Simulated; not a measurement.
# RbSbF6, a composed functional: a self-consistent calculation at fixed positions

Program: an electronic-structure code (development build), plane waves with its own PAW datasets. The cell is a known structure type with other elements put in, at an estimated volume. It was generated, and needn't be a real material.

## Input

Lengths are in Å, energies in eV and positions fractional. Keys for the starting density, mixing and convergence are left out.

```yaml
crystal:
  lattice:
    - [3.899221, 2.251218, 2.716894]
    - [-3.899221, 2.251218, 2.716894]
    - [0.0, -4.502436, 2.716894]
  atoms:
    - { symbol: Rb, position: [0.5, 0.5, 0.5] }
    - { symbol: Sb, position: [0.0, 0.0, 0.0] }
    - { symbol: F, position: [0.1993, 0.2839, 0.9179] }
    - { symbol: F, position: [0.9179, 0.1993, 0.2839] }
    - { symbol: F, position: [0.2839, 0.9179, 0.1993] }
    - { symbol: F, position: [0.8007, 0.7161, 0.0821] }
    - { symbol: F, position: [0.0821, 0.8007, 0.7161] }
    - { symbol: F, position: [0.7161, 0.0821, 0.8007] }
kpoints:
  mp_grid: { grid: [4, 4, 4], shift: [0.5, 0.5, 0.5] }
magnetization:
  spin_polarized: false
scf:
  occupations: { method: fermi_dirac }
  lower_state_search: "off"
hamiltonian:
  pseudopotentials: { kind: paw }
  xc:
    exchange: { pbe: { weight: 1.0, kappa: 0.976, mu: 0.159 } }
    correlation: { pbe: { weight: 1.0, beta: 0.0825 } }
basis:
  ecutwfc: 420
```

## Result

- Free energy: -14471.9327 eV per cell, -1808.9916 eV per atom (its zero depends on the PAW datasets)
- Energy extrapolated to zero smearing: -14471.9327 eV per cell
- Valence electrons: 66
- k-points at the start of the run: 12
- Spin: not polarised

Electrons near each atom are the smooth valence density's integral over a sphere (radii in Å: Rb 1.40, Sb 1.40, F 0.96). The spheres may overlap, only waves up to 11 Å⁻¹ are summed, and the values aren't ionic charges.

| Atom | Electrons |
|---|---|
| Rb 1 | 7.43 |
| Sb 2 | 14.95 |
| F 3 | 6.77 |
| F 4 | 6.77 |
| F 5 | 6.77 |
| F 6 | 6.77 |
| F 7 | 6.77 |
| F 8 | 6.77 |

Long-wave Fourier components of the smooth valence density, as its integral over the cell times exp(-iG·r), in electrons:

| h k l | d, Å | Re | Im |
|---|---|---|---|
| 0 1 0 | 5.200 | 17.9 | 0.00 |
| 1 0 0 | 5.200 | 17.9 | 0.00 |
| 0 0 1 | 5.200 | 17.9 | 0.00 |
| 0 1 -1 | 3.899 | 15.7 | 0.00 |
| 1 -1 0 | 3.899 | 15.7 | 0.00 |
| 1 0 -1 | 3.899 | 15.7 | 0.00 |
| 0 1 1 | 3.489 | 15.1 | 0.00 |
| 1 0 1 | 3.489 | 15.1 | 0.00 |
| 1 1 0 | 3.489 | 15.1 | 0.00 |
| 1 1 -1 | 3.120 | 11.0 | 0.00 |
| 1 -1 1 | 3.120 | 11.0 | 0.00 |
| 1 -1 -1 | 3.120 | 11.0 | 0.00 |
| 1 1 1 | 2.717 | -20.9 | 0.00 |
| 0 2 0 | 2.600 | -0.94 | 0.00 |

This state isn't known to be the ground state.
